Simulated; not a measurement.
# Au3CuPtMn3N, r2SCAN: a self-consistent calculation at fixed positions

Program: an electronic-structure code (development build), plane waves with its own PAW datasets. The cell is a stack of two films. It was generated, and needn't be a real material.

## Input

Lengths are in Å, energies in eV and positions fractional. Keys for the starting density, mixing and convergence are left out.

```yaml
crystal:
  lattice:
    - [3.971187, 0.01735, -0.005107]
    - [0.01735, 3.944581, -0.029279]
    - [-0.011029, -0.063235, 8.597346]
  atoms:
    - { symbol: Au, position: [0.401779, 0.42043, 0.116322] }
    - { symbol: Au, position: [0.889908, 0.93295, 0.116634] }
    - { symbol: Au, position: [0.887997, 0.428989, 0.345823] }
    - { symbol: Cu, position: [0.390028, 0.925025, 0.347258] }
    - { symbol: Pt, position: [0.176392, 0.965197, 0.623637] }
    - { symbol: Mn, position: [0.670787, 0.47672, 0.618863] }
    - { symbol: Mn, position: [0.173175, 0.477701, 0.850434] }
    - { symbol: Mn, position: [0.683139, 0.985732, 0.853765] }
    - { symbol: "N", position: [0.677077, 0.47811, 0.855423] }
kpoints:
  mp_grid: { grid: [5, 5, 2], shift: [0.5, 0.5, 0.5] }
magnetization:
  spin_polarized: false
scf:
  occupations: { method: fermi_dirac }
  lower_state_search: "off"
hamiltonian:
  pseudopotentials: { kind: paw }
  xc: r2scan
basis:
  ecutwfc: 500
```

## Result

- Free energy: -70750.6654 eV per cell, -7861.1850 eV per atom (its zero depends on the PAW datasets)
- Energy extrapolated to zero smearing: -70750.4719 eV per cell
- Valence electrons: 144
- k-points at the start of the run: 25
- Spin: not polarised

Electrons near each atom are the smooth valence density's integral over a sphere (radii in Å: Au 1.40, Cu 1.40, Pt 1.40, Mn 1.40, N 1.02). The spheres may overlap, only waves up to 11 Å⁻¹ are summed, and the values aren't ionic charges.

| Atom | Electrons |
|---|---|
| Au 1 | 17.99 |
| Au 2 | 18.00 |
| Au 3 | 17.91 |
| Cu 4 | 18.43 |
| Pt 5 | 16.90 |
| Mn 6 | 14.44 |
| Mn 7 | 14.81 |
| Mn 8 | 14.88 |
| N 9 | 4.98 |

Long-wave Fourier components of the smooth valence density, as its integral over the cell times exp(-iG·r), in electrons:

| h k l | d, Å | Re | Im |
|---|---|---|---|
| 0 0 1 | 8.597 | 3.38 | -5.44 |
| 0 0 2 | 4.298 | -14.6 | 1.23 |
| 1 0 0 | 3.971 | -2.99 | 2.14 |
| 0 1 0 | 3.944 | -0.52 | 0.20 |
| 1 0 -1 | 3.608 | 2.11 | 3.11 |
| 0 1 -1 | 3.605 | -3.80 | 0.95 |
| 1 0 1 | 3.602 | -2.18 | 5.79 |
| 0 1 1 | 3.565 | -2.74 | -6.73 |
| 0 1 -2 | 2.928 | 0.52 | 0.89 |
| 1 0 -2 | 2.920 | 1.74 | 3.14 |
| 1 0 2 | 2.913 | -1.02 | -1.88 |
| 0 1 2 | 2.885 | -0.73 | -1.42 |
| 0 0 3 | 2.865 | 3.18 | -1.01 |
| 1 1 0 | 2.811 | 3.04 | -4.90 |

This state isn't known to be the ground state.
